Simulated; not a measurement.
# P, B3LYP: a self-consistent calculation at fixed positions

Program: an electronic-structure code (development build), plane waves with its own PAW datasets. The system is an isolated atom, molecule or cluster in a periodic box.

## Input

Lengths are in Å, energies in eV and positions fractional. Keys for the starting density, mixing and convergence are left out.

```yaml
crystal:
  lattice:
    - [10.363885, 0.0, 0.0]
    - [0.0, 10.665834, 0.0]
    - [0.0, 0.0, 10.173174]
  atoms:
    - { symbol: P, position: [0.5, 0.5, 0.5], spin: 3.0 }
kpoints:
  mp_grid: { grid: [1, 1, 1], shift: [0, 0, 0] }
magnetization:
  spin_polarized: true
scf:
  occupations: { method: gaussian, width: 0.0341 }
hamiltonian:
  pseudopotentials: { kind: paw }
  xc: b3lyp
basis:
  ecutwfc: 420
```

## Result

- Free energy: -756.9973 eV per cell, -756.9973 eV per atom (its zero depends on the PAW datasets)
- Valence electrons: 5
- k-points at the start of the run: 1
- Spin: collinear
- Total spin moment of the cell: about 3.0 μB

Electrons near each atom are the smooth valence density's integral over a sphere (radii in Å: P 1.39). The spheres may overlap, only waves up to 11 Å⁻¹ are summed, and the values aren't ionic charges. The spin moments are the program's own, from other spheres that don't overlap.

| Atom | Electrons | Spin moment, μB |
|---|---|---|
| P 1 | 3.73 | 3.00 |

Long-wave Fourier components of the smooth valence density, as its integral over the cell times exp(-iG·r), in electrons:

| h k l | d, Å | Re | Im |
|---|---|---|---|
| 0 1 0 | 10.666 | -4.57 | 0.00 |
| 1 0 0 | 10.364 | -4.55 | 0.00 |
| 0 0 1 | 10.173 | -4.53 | 0.00 |
| 1 1 0 | 7.433 | 4.16 | 0.00 |
| 1 -1 0 | 7.433 | 4.16 | 0.00 |
| 0 1 1 | 7.362 | 4.15 | 0.00 |
| 0 1 -1 | 7.362 | 4.15 | 0.00 |
| 1 0 1 | 7.260 | 4.12 | 0.00 |
| 1 0 -1 | 7.260 | 4.12 | 0.00 |
| 1 1 1 | 6.002 | -3.78 | 0.00 |
| 1 1 -1 | 6.002 | -3.78 | 0.00 |
| 1 -1 1 | 6.002 | -3.78 | 0.00 |
| 1 -1 -1 | 6.002 | -3.78 | 0.00 |
| 0 2 0 | 5.333 | 3.51 | 0.00 |

This state isn't known to be the ground state.
